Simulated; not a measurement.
# Be6N10, r2SCAN: a self-consistent calculation at fixed positions

Program: an electronic-structure code (development build), plane waves with its own PAW datasets. The cell is a known structure type with other elements put in, at an estimated volume. It was generated, and needn't be a real material.

## Input

Lengths are in Å, energies in eV and positions fractional. Keys for the starting density, mixing and convergence are left out.

```yaml
crystal:
  lattice:
    - [2.590896, 0.0, 0.0]
    - [1.295448, -3.201956, 0.0]
    - [0.0, 0.0, -13.214202]
  atoms:
    - { symbol: Be, position: [0.29644, 0.40712, 0.89682] }
    - { symbol: Be, position: [0.70356, 0.59288, 0.39682] }
    - { symbol: Be, position: [0.70356, 0.59288, 0.10318] }
    - { symbol: Be, position: [0.29644, 0.40712, 0.60318] }
    - { symbol: Be, position: [0.01064, 0.97872, 0.75] }
    - { symbol: Be, position: [0.98936, 0.02128, 0.25] }
    - { symbol: "N", position: [0.0985, 0.803, 0.4922] }
    - { symbol: "N", position: [0.9015, 0.197, 0.9922] }
    - { symbol: "N", position: [0.9015, 0.197, 0.5078] }
    - { symbol: "N", position: [0.0985, 0.803, 0.0078] }
    - { symbol: "N", position: [0.5745, 0.851, 0.8554] }
    - { symbol: "N", position: [0.4255, 0.149, 0.3554] }
    - { symbol: "N", position: [0.4255, 0.149, 0.1446] }
    - { symbol: "N", position: [0.5745, 0.851, 0.6446] }
    - { symbol: "N", position: [0.2955, 0.409, 0.75] }
    - { symbol: "N", position: [0.7045, 0.591, 0.25] }
kpoints:
  mp_grid: { grid: [7, 6, 2], shift: [0.0, 0.0, 0.5] }
magnetization:
  spin_polarized: false
scf:
  occupations: { method: fermi_dirac }
  lower_state_search: "off"
hamiltonian:
  pseudopotentials: { kind: paw }
  xc: r2scan
basis:
  ecutwfc: 500
```

## Result

- Free energy: -4392.5142 eV per cell, -274.5321 eV per atom (its zero depends on the PAW datasets)
- Energy extrapolated to zero smearing: -4392.3740 eV per cell
- Valence electrons: 62
- k-points at the start of the run: 22
- Spin: not polarised

Electrons near each atom are the smooth valence density's integral over a sphere (radii in Å: Be 1.31, N 1.02). The spheres may overlap, only waves up to 11 Å⁻¹ are summed, and the values aren't ionic charges.

| Atom | Electrons |
|---|---|
| Be 1 | 2.84 |
| Be 2 | 2.84 |
| Be 3 | 2.84 |
| Be 4 | 2.84 |
| Be 5 | 3.12 |
| Be 6 | 3.12 |
| N 7 | 5.32 |
| N 8 | 5.32 |
| N 9 | 5.32 |
| N 10 | 5.32 |
| N 11 | 4.72 |
| N 12 | 4.72 |
| N 13 | 4.72 |
| N 14 | 4.72 |
| N 15 | 4.74 |
| N 16 | 4.74 |

Long-wave Fourier components of the smooth valence density, as its integral over the cell times exp(-iG·r), in electrons:

| h k l | d, Å | Re | Im |
|---|---|---|---|
| 0 0 2 | 6.607 | 3.07 | 0.00 |
| 0 0 4 | 3.304 | 7.41 | 0.00 |
| 0 1 0 | 3.202 | 5.97 | 0.00 |
| 0 1 1 | 3.112 | -3.83 | 0.00 |
| 0 1 -1 | 3.112 | 3.83 | 0.00 |
| 0 1 2 | 2.881 | 6.11 | 0.00 |
| 0 1 -2 | 2.881 | 6.11 | 0.00 |
| 0 1 3 | 2.590 | -4.58 | 0.00 |
| 0 1 -3 | 2.590 | 4.58 | 0.00 |
| 1 0 0 | 2.402 | -2.27 | 0.00 |
| 1 1 0 | 2.402 | -2.27 | 0.00 |
| 1 0 1 | 2.363 | 1.49 | 0.00 |
| 1 0 -1 | 2.363 | -1.49 | 0.00 |
| 1 1 1 | 2.363 | -1.49 | 0.00 |

This state isn't known to be the ground state.
